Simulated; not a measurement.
# Sb2Ag6S6, PBE: a self-consistent calculation at fixed positions

Program: an electronic-structure code (development build), plane waves with its own PAW datasets. The cell is strained, with displaced atoms. It was generated, and needn't be a real material.

## Input

Lengths are in Å, energies in eV and positions fractional. Keys for the starting density, mixing and convergence are left out.

```yaml
crystal:
  lattice:
    - [6.816038, 0.000502, -7.9e-05]
    - [-1.645001, 6.613921, 0.001359]
    - [-1.645717, -2.103712, 6.271494]
  atoms:
    - { symbol: Sb, position: [0.081029, 0.093855, 0.062268] }
    - { symbol: Sb, position: [0.603432, 0.609186, 0.591927] }
    - { symbol: Ag, position: [0.648824, 0.488241, 0.967075] }
    - { symbol: Ag, position: [0.989488, 0.628742, 0.503134] }
    - { symbol: Ag, position: [0.499575, 0.98, 0.595096] }
    - { symbol: Ag, position: [0.985006, 0.101686, 0.477078] }
    - { symbol: Ag, position: [0.119365, 0.477492, 0.972575] }
    - { symbol: Ag, position: [0.52879, 0.019465, 0.137885] }
    - { symbol: S, position: [0.800849, 0.168332, 0.009906] }
    - { symbol: S, position: [0.968239, 0.78128, 0.165542] }
    - { symbol: S, position: [0.23677, 0.030282, 0.794386] }
    - { symbol: S, position: [0.720069, 0.271767, 0.513963] }
    - { symbol: S, position: [0.245883, 0.482489, 0.719252] }
    - { symbol: S, position: [0.502588, 0.678854, 0.286603] }
kpoints:
  mp_grid: { grid: [3, 3, 3], shift: [0.0, 0.0, 0.0] }
magnetization:
  spin_polarized: false
scf:
  occupations: { method: fermi_dirac }
  lower_state_search: "off"
hamiltonian:
  pseudopotentials: { kind: paw }
  xc: pbe
basis:
  ecutwfc: 420
```

## Result

- Free energy: -63919.8263 eV per cell, -4565.7019 eV per atom (its zero depends on the PAW datasets)
- Energy extrapolated to zero smearing: -63919.8006 eV per cell
- Valence electrons: 180
- k-points at the start of the run: 14
- Spin: not polarised

Electrons near each atom are the smooth valence density's integral over a sphere (radii in Å: Sb 1.40, Ag 1.40, S 1.32). The spheres may overlap, only waves up to 11 Å⁻¹ are summed, and the values aren't ionic charges.

| Atom | Electrons |
|---|---|
| Sb 1 | 13.61 |
| Sb 2 | 13.21 |
| Ag 3 | 18.03 |
| Ag 4 | 17.98 |
| Ag 5 | 18.09 |
| Ag 6 | 18.08 |
| Ag 7 | 18.29 |
| Ag 8 | 18.08 |
| S 9 | 5.76 |
| S 10 | 5.44 |
| S 11 | 5.43 |
| S 12 | 5.44 |
| S 13 | 5.55 |
| S 14 | 5.47 |

Long-wave Fourier components of the smooth valence density, as its integral over the cell times exp(-iG·r), in electrons:

| h k l | d, Å | Re | Im |
|---|---|---|---|
| 0 0 1 | 6.272 | -0.59 | 3.72 |
| 0 1 0 | 6.271 | 3.13 | -1.85 |
| 1 0 0 | 6.271 | 4.63 | 10.1 |
| 1 0 -1 | 5.370 | -8.56 | -3.19 |
| 1 -1 0 | 5.370 | -10.2 | 3.66 |
| 0 1 -1 | 5.369 | -12.4 | 0.15 |
| 1 -1 -1 | 4.079 | -0.04 | -1.31 |
| 1 1 -1 | 4.079 | -5.22 | 3.21 |
| 1 -1 1 | 4.078 | 4.70 | 1.08 |
| 0 1 1 | 3.863 | -14.8 | -34.8 |
| 1 0 1 | 3.863 | -0.45 | -15.4 |
| 1 1 0 | 3.862 | -14.2 | -16.3 |
| 1 0 -2 | 3.248 | 24.8 | -13.2 |
| 2 0 -1 | 3.248 | -34.0 | -13.4 |

This state isn't known to be the ground state.
